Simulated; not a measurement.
# RbHgN3O6, r2SCAN: a self-consistent calculation at fixed positions

Program: an electronic-structure code (development build), plane waves with its own PAW datasets. The cell is a known structure type with other elements put in, at an estimated volume. It was generated, and needn't be a real material.

## Input

Lengths are in Å, energies in eV and positions fractional. Keys for the starting density, mixing and convergence are left out.

```yaml
crystal:
  lattice:
    - [5.475344, 0.0, 0.0]
    - [0.0, 5.475344, 0.0]
    - [0.0, 0.0, 5.475344]
  atoms:
    - { symbol: Rb, position: [0.0, 0.0, 0.0] }
    - { symbol: Hg, position: [0.5, 0.5, 0.5] }
    - { symbol: "N", position: [0.0, 0.5, 0.5] }
    - { symbol: "N", position: [0.5, 0.0, 0.5] }
    - { symbol: "N", position: [0.5, 0.5, 0.0] }
    - { symbol: O, position: [0.0, 0.24, 0.5] }
    - { symbol: O, position: [0.0, 0.76, 0.5] }
    - { symbol: O, position: [0.5, 0.0, 0.24] }
    - { symbol: O, position: [0.5, 0.0, 0.76] }
    - { symbol: O, position: [0.24, 0.5, 0.0] }
    - { symbol: O, position: [0.76, 0.5, 0.0] }
kpoints:
  mp_grid: { grid: [4, 4, 4], shift: [0.0, 0.0, 0.0] }
magnetization:
  spin_polarized: false
scf:
  occupations: { method: fermi_dirac, width: 0.0487 }
  lower_state_search: "off"
hamiltonian:
  pseudopotentials: { kind: paw }
  xc: r2scan
basis:
  ecutwfc: 500
```

## Result

- Free energy: -21646.0524 eV per cell, -1967.8229 eV per atom (its zero depends on the PAW datasets)
- Energy extrapolated to zero smearing: -21645.9838 eV per cell
- Valence electrons: 80
- k-points at the start of the run: 11
- Spin: not polarised

Electrons near each atom are the smooth valence density's integral over a sphere (radii in Å: Rb 1.40, Hg 1.40, N 1.02, O 0.95). The spheres may overlap, only waves up to 11 Å⁻¹ are summed, and the values aren't ionic charges.

| Atom | Electrons |
|---|---|
| Rb 1 | 7.46 |
| Hg 2 | 18.47 |
| N 3 | 4.96 |
| N 4 | 4.96 |
| N 5 | 4.96 |
| O 6 | 5.53 |
| O 7 | 5.53 |
| O 8 | 5.53 |
| O 9 | 5.53 |
| O 10 | 5.53 |
| O 11 | 5.53 |

Long-wave Fourier components of the smooth valence density, as its integral over the cell times exp(-iG·r), in electrons:

| h k l | d, Å | Re | Im |
|---|---|---|---|
| 0 0 1 | 5.475 | -13.9 | 0.00 |
| 0 1 0 | 5.475 | -13.9 | 0.00 |
| 1 0 0 | 5.475 | -13.9 | 0.00 |
| 0 1 1 | 3.872 | 6.82 | 0.00 |
| 0 1 -1 | 3.872 | 6.82 | 0.00 |
| 1 0 1 | 3.872 | 6.82 | 0.00 |
| 1 0 -1 | 3.872 | 6.82 | 0.00 |
| 1 1 0 | 3.872 | 6.82 | 0.00 |
| 1 -1 0 | 3.872 | 6.82 | 0.00 |
| 1 1 1 | 3.161 | -0.70 | 0.00 |
| 1 1 -1 | 3.161 | -0.70 | 0.00 |
| 1 -1 1 | 3.161 | -0.70 | 0.00 |
| 1 -1 -1 | 3.161 | -0.70 | 0.00 |
| 0 0 2 | 2.738 | 31.5 | 0.00 |

This state isn't known to be the ground state.
